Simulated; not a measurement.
# NiIn, r2SCAN: a self-consistent calculation at fixed positions

Program: an electronic-structure code (development build), plane waves with its own PAW datasets. The cell is a known structure type with other elements put in, at an estimated volume. It was generated, and needn't be a real material.

## Input

Lengths are in Å, energies in eV and positions fractional. Keys for the starting density, mixing and convergence are left out.

```yaml
crystal:
  lattice:
    - [3.181882, 0.0, 0.0]
    - [0.0, 3.181882, 0.0]
    - [0.0, 0.0, 3.181882]
  atoms:
    - { symbol: Ni, position: [0.5, 0.5, 0.5] }
    - { symbol: In, position: [0.0, 0.0, 0.0] }
kpoints:
  mp_grid: { grid: [6, 6, 6], shift: [0.5, 0.5, 0.5] }
magnetization:
  spin_polarized: false
scf:
  occupations: { method: fermi_dirac, width: 0.136 }
  lower_state_search: "off"
hamiltonian:
  pseudopotentials: { kind: paw }
  xc: r2scan
basis:
  ecutwfc: 500
```

## Result

- Free energy: -11457.3327 eV per cell, -5728.6664 eV per atom (its zero depends on the PAW datasets)
- Energy extrapolated to zero smearing: -11457.3114 eV per cell
- Valence electrons: 31
- k-points at the start of the run: 10
- Spin: not polarised

Electrons near each atom are the smooth valence density's integral over a sphere (radii in Å: Ni 1.38, In 1.40). The spheres may overlap, only waves up to 11 Å⁻¹ are summed, and the values aren't ionic charges.

| Atom | Electrons |
|---|---|
| Ni 1 | 17.58 |
| In 2 | 11.57 |

Long-wave Fourier components of the smooth valence density, as its integral over the cell times exp(-iG·r), in electrons:

| h k l | d, Å | Re | Im |
|---|---|---|---|
| 0 0 1 | 3.182 | -6.11 | 0.00 |
| 0 1 0 | 3.182 | -6.11 | 0.00 |
| 1 0 0 | 3.182 | -6.11 | 0.00 |
| 0 1 1 | 2.250 | 17.1 | 0.00 |
| 0 1 -1 | 2.250 | 17.1 | 0.00 |
| 1 0 1 | 2.250 | 17.1 | 0.00 |
| 1 0 -1 | 2.250 | 17.1 | 0.00 |
| 1 1 0 | 2.250 | 17.1 | 0.00 |
| 1 -1 0 | 2.250 | 17.1 | 0.00 |
| 1 1 1 | 1.837 | -5.59 | 0.00 |
| 1 1 -1 | 1.837 | -5.59 | 0.00 |
| 1 -1 1 | 1.837 | -5.59 | 0.00 |
| 1 -1 -1 | 1.837 | -5.59 | 0.00 |
| 0 0 2 | 1.591 | 11.7 | 0.00 |

This state isn't known to be the ground state.
